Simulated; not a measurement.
# Sr16O16, PBE +U: a self-consistent calculation at fixed positions

Program: an electronic-structure code (development build), plane waves with its own PAW datasets. The cell is a crystal's, with a point defect. It was generated, and needn't be a real material.

## Input

Lengths are in Å, energies in eV and positions fractional. Keys for the starting density, mixing and convergence are left out.

```yaml
crystal:
  lattice:
    - [-5.12493312, 5.12493312, 5.12493312]
    - [5.12493312, -5.12493312, 5.12493312]
    - [5.12493312, 5.12493312, -5.12493312]
  atoms:
    - { symbol: Sr, position: [0.989303509, 0.989303509, 0.0] }
    - { symbol: Sr, position: [0.989303509, 0.25, 0.739303509] }
    - { symbol: Sr, position: [0.0, 0.5, 0.5] }
    - { symbol: Sr, position: [0.0, 0.75, 0.25] }
    - { symbol: Sr, position: [0.25, 0.989303509, 0.739303509] }
    - { symbol: Sr, position: [0.25, 0.25, 0.5] }
    - { symbol: Sr, position: [0.25, 0.510696491, 0.260696491] }
    - { symbol: Sr, position: [0.25, 0.75, 0.0] }
    - { symbol: Sr, position: [0.5, 0.0, 0.5] }
    - { symbol: Sr, position: [0.510696491, 0.25, 0.260696491] }
    - { symbol: Sr, position: [0.510696491, 0.510696491, 0.0] }
    - { symbol: Sr, position: [0.5, 0.75, 0.75] }
    - { symbol: Sr, position: [0.75, 0.0, 0.25] }
    - { symbol: Sr, position: [0.75, 0.25, 0.0] }
    - { symbol: Sr, position: [0.75, 0.5, 0.75] }
    - { symbol: Sr, position: [0.75, 0.75, 0.5] }
    - { symbol: O, position: [0.5, 0.5, 0.5] }
    - { symbol: O, position: [0.5, 0.75, 0.25] }
    - { symbol: O, position: [0.5, 0.0, 0.0] }
    - { symbol: O, position: [0.5, 0.25, 0.75] }
    - { symbol: O, position: [0.75, 0.5, 0.25] }
    - { symbol: O, position: [0.75, 0.75, 0.0] }
    - { symbol: O, position: [0.75, 0.0, 0.75] }
    - { symbol: O, position: [0.75, 0.25, 0.5] }
    - { symbol: O, position: [0.0, 0.5, 0.0] }
    - { symbol: O, position: [0.0, 0.75, 0.75] }
    - { symbol: O, position: [0.0, 0.0, 0.5] }
    - { symbol: O, position: [0.0, 0.25, 0.25] }
    - { symbol: O, position: [0.25, 0.5, 0.75] }
    - { symbol: O, position: [0.25, 0.75, 0.5] }
    - { symbol: O, position: [0.25, 0.0, 0.25] }
    - { symbol: O, position: [0.25, 0.25, 0.0], spin: 1.0 }
kpoints:
  mp_grid: { grid: [3, 3, 3], shift: [0.5, 0.5, 0.5] }
magnetization:
  spin_polarized: true
scf:
  occupations: { method: fermi_dirac }
hamiltonian:
  pseudopotentials: { kind: paw }
  xc: pbe
  hubbard:
    projectors: all-electron-ortho-atomic
    sites: [{ species: O, l: p, u_eff: 8.6 }]
basis:
  ecutwfc: 420
total_charge: 1
```

## Result

- Free energy: -65811.8058 eV per cell, -2056.6189 eV per atom (its zero depends on the PAW datasets)
- Energy extrapolated to zero smearing: -65811.8058 eV per cell
- Valence electrons: 255
- k-points at the start of the run: 14 (the crystal's symmetry wasn't imposed)
- Spin: collinear

Electrons near each atom are the smooth valence density's integral over a sphere (radii in Å: Sr 1.40, O 0.95). The spheres may overlap, only waves up to 11 Å⁻¹ are summed, and the values aren't ionic charges. The spin moments are the program's own, from other spheres that don't overlap.

| Atom | Electrons | Spin moment, μB |
|---|---|---|
| Sr 1 | 8.10 | 0.00 |
| Sr 2 | 8.10 | 0.00 |
| Sr 3 | 8.10 | 0.00 |
| Sr 4 | 8.10 | 0.00 |
| Sr 5 | 8.11 | 0.00 |
| Sr 6 | 8.10 | 0.00 |
| Sr 7 | 8.11 | 0.00 |
| Sr 8 | 8.10 | 0.00 |
| Sr 9 | 8.10 | 0.00 |
| Sr 10 | 8.10 | 0.00 |
| Sr 11 | 8.10 | 0.00 |
| Sr 12 | 8.10 | 0.00 |
| Sr 13 | 8.11 | 0.00 |
| Sr 14 | 8.10 | 0.00 |
| Sr 15 | 8.11 | 0.00 |
| Sr 16 | 8.10 | 0.00 |
| O 17 | 5.75 | 0.00 |
| O 18 | 5.75 | 0.00 |
| O 19 | 5.75 | 0.00 |
| O 20 | 5.75 | 0.00 |
| O 21 | 5.75 | 0.00 |
| O 22 | 5.77 | 0.00 |
| O 23 | 5.75 | 0.00 |
| O 24 | 5.77 | 0.00 |
| O 25 | 5.75 | 0.00 |
| O 26 | 5.75 | 0.00 |
| O 27 | 5.75 | 0.00 |
| O 28 | 5.75 | 0.00 |
| O 29 | 5.75 | 0.00 |
| O 30 | 5.77 | 0.00 |
| O 31 | 5.75 | 0.00 |
| O 32 | 5.47 | 0.91 |

Long-wave Fourier components of the smooth valence density, as its integral over the cell times exp(-iG·r), in electrons:

| h k l | d, Å | Re | Im |
|---|---|---|---|
| 0 0 1 | 7.248 | -2.54 | 0.00 |
| 0 1 0 | 7.248 | 0.00 | 2.54 |
| 0 1 -1 | 7.248 | 0.00 | 2.50 |
| 1 0 0 | 7.248 | 0.00 | 2.54 |
| 1 0 -1 | 7.248 | 0.00 | 2.54 |
| 1 -1 0 | 7.248 | -2.54 | 0.00 |
| 1 1 -1 | 5.125 | 0.34 | 0.00 |
| 1 -1 1 | 5.125 | -0.34 | 0.00 |
| 1 -1 -1 | 5.125 | -0.42 | 0.00 |
| 0 1 1 | 4.184 | 0.00 | 1.99 |
| 0 1 -2 | 4.184 | 0.00 | 1.87 |
| 0 2 -1 | 4.184 | 1.87 | 0.00 |
| 1 0 1 | 4.184 | 0.00 | 1.98 |
| 1 0 -2 | 4.184 | 0.00 | 1.93 |

This state isn't known to be the ground state.
